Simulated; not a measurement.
# Si2Se3S, HSE06: a self-consistent calculation at fixed positions

Program: an electronic-structure code (development build), plane waves with its own PAW datasets. The cell is a crystal's, with a point defect. It was generated, and needn't be a real material.

## Input

Lengths are in Å, energies in eV and positions fractional. Keys for the starting density, mixing and convergence are left out.

```yaml
crystal:
  lattice:
    - [-0.031532, 0.009615, 5.941514]
    - [4.731019, -2.982897, 2.939774]
    - [4.727633, 2.926608, -2.991883]
  atoms:
    - { symbol: Si, position: [0.265509, 0.994066, 0.010447] }
    - { symbol: Si, position: [0.731019, 0.001523, 0.977963] }
    - { symbol: Se, position: [0.218698, 0.892654, 0.339752] }
    - { symbol: S, position: [0.80325, 0.085916, 0.668426] }
    - { symbol: Se, position: [0.288765, 0.322934, 0.918939] }
    - { symbol: Se, position: [0.721314, 0.667004, 0.094262] }
kpoints:
  mp_grid: { grid: [3, 2, 2], shift: [0, 0, 0] }
magnetization:
  spin_polarized: false
scf:
  occupations: { method: fermi_dirac }
hamiltonian:
  pseudopotentials: { kind: paw }
  xc: hse06
basis:
  ecutwfc: 420
```

## Result

The hybrid ran on the mesh above. Its free energy and density were then corrected to a 4×4×4 mesh, by adding the change that a PBE run showed between the two meshes.

- Free energy: -18589.6010 eV per cell, -3098.2668 eV per atom (its zero depends on the PAW datasets)
- Valence electrons: 62
- k-points at the start of the run: 8
- Spin: not polarised

Electrons near each atom are the smooth valence density's integral over a sphere (radii in Å: Si 1.40, Se 1.40, S 1.32). The spheres may overlap, only waves up to 11 Å⁻¹ are summed, and the values aren't ionic charges.

| Atom | Electrons |
|---|---|
| Si 1 | 3.82 |
| Si 2 | 3.74 |
| Se 3 | 15.12 |
| S 4 | 5.35 |
| Se 5 | 15.24 |
| Se 6 | 15.25 |

Long-wave Fourier components of the smooth valence density, as its integral over the cell times exp(-iG·r), in electrons:

| h k l | d, Å | Re | Im |
|---|---|---|---|
| 1 0 -1 | 5.056 | -6.06 | 5.90 |
| 0 1 0 | 5.044 | 6.47 | 5.93 |
| 1 1 0 | 5.007 | -7.39 | -5.96 |
| 0 0 1 | 4.991 | 18.5 | -8.51 |
| 0 1 1 | 4.729 | 7.83 | -8.87 |
| 1 0 0 | 4.200 | -2.03 | -8.78 |
| 1 1 -1 | 4.186 | -5.56 | 8.57 |
| 1 -1 -1 | 3.166 | 35.5 | -0.37 |
| 1 2 0 | 3.136 | 34.5 | 0.79 |
| 1 0 -2 | 3.133 | -35.1 | 1.04 |
| 1 1 1 | 3.115 | -35.6 | -1.52 |
| 2 1 -1 | 2.971 | 33.5 | 0.47 |
| 0 1 -1 | 2.959 | -28.7 | 0.95 |
| 1 -1 -2 | 2.797 | 6.28 | 6.92 |

This state isn't known to be the ground state.
